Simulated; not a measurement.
# C2ErRb, PBE +U: a self-consistent calculation at fixed positions

Program: an electronic-structure code (development build), plane waves with its own PAW datasets. The cell is a known structure type with other elements put in, then strained and with its atoms displaced. It was generated, and needn't be a real material.

## Input

Lengths are in Å, energies in eV and positions fractional. Keys for the starting density, mixing and convergence are left out.

```yaml
crystal:
  lattice:
    - [1.967999, 3.24776, -0.058531]
    - [-1.901786, 3.209532, 0.007018]
    - [-0.144434, -2.207949, 6.850148]
  atoms:
    - { symbol: C, position: [0.240855, 0.201426, 0.692524] }
    - { symbol: C, position: [0.775474, 0.748487, 0.304119] }
    - { symbol: Er, position: [0.507176, 0.510929, 0.498036], spin: 3.0 }
    - { symbol: Rb, position: [0.050751, 0.973918, 0.002765] }
kpoints:
  mp_grid: { grid: [6, 6, 3], shift: [0.0, 0.5, 0.0] }
magnetization:
  spin_polarized: true
scf:
  occupations: { method: methfessel_paxton, width: 0.1988 }
hamiltonian:
  pseudopotentials: { kind: paw }
  xc: pbe
  hubbard: { projectors: atomic, sites: [{ species: Er, l: f, u_eff: 3.97 }] }
basis:
  ecutwfc: 420
```

## Result

- Free energy: -15850.2692 eV per cell, -3962.5673 eV per atom (its zero depends on the PAW datasets)
- Energy extrapolated to zero smearing: -15850.2699 eV per cell
- Valence electrons: 39
- k-points at the start of the run: 54
- Spin: collinear
- Total spin moment of the cell: about 3.0 μB

Electrons near each atom are the smooth valence density's integral over a sphere (radii in Å: C 1.06, Er 1.40, Rb 1.40). The spheres may overlap, only waves up to 11 Å⁻¹ are summed, and the values aren't ionic charges. The spin moments are the program's own, from other spheres that don't overlap.

| Atom | Electrons | Spin moment, μB |
|---|---|---|
| C 1 | 3.33 | -0.85 |
| C 2 | 3.34 | 0.79 |
| Er 3 | 19.85 | 2.97 |
| Rb 4 | 7.52 | 0.00 |

Eigenvalues of the Hubbard occupation matrices (spin up; spin down):

- Er 3 4f: 1.00 1.00 1.00 1.00 1.00 1.00 1.00; 0.01 0.01 0.03 1.00 1.00 1.00 1.00

Long-wave Fourier components of the smooth valence density, as its integral over the cell times exp(-iG·r), in electrons:

| h k l | d, Å | Re | Im |
|---|---|---|---|
| 0 0 1 | 6.829 | -14.9 | -0.40 |
| 0 0 2 | 3.415 | 16.2 | 0.14 |
| 1 0 0 | 3.283 | -10.1 | -0.81 |
| 0 1 0 | 3.259 | -9.71 | 1.95 |
| 1 0 -1 | 3.218 | 14.5 | -1.91 |
| 1 1 -1 | 3.196 | -9.82 | 1.33 |
| 0 1 -1 | 3.112 | 14.3 | -1.11 |
| 1 1 0 | 3.065 | 14.1 | -2.82 |
| 0 1 1 | 2.795 | 21.1 | 0.41 |
| 1 0 1 | 2.754 | 20.8 | -1.82 |
| 1 1 -2 | 2.750 | 20.8 | -1.99 |
| 1 0 -2 | 2.642 | -7.61 | -0.19 |
| 0 1 -2 | 2.538 | -7.57 | 2.05 |
| 1 1 1 | 2.517 | -7.37 | 0.98 |

This state isn't known to be the ground state. An open f shell has many self-consistent states, and a run often ends in a higher one.
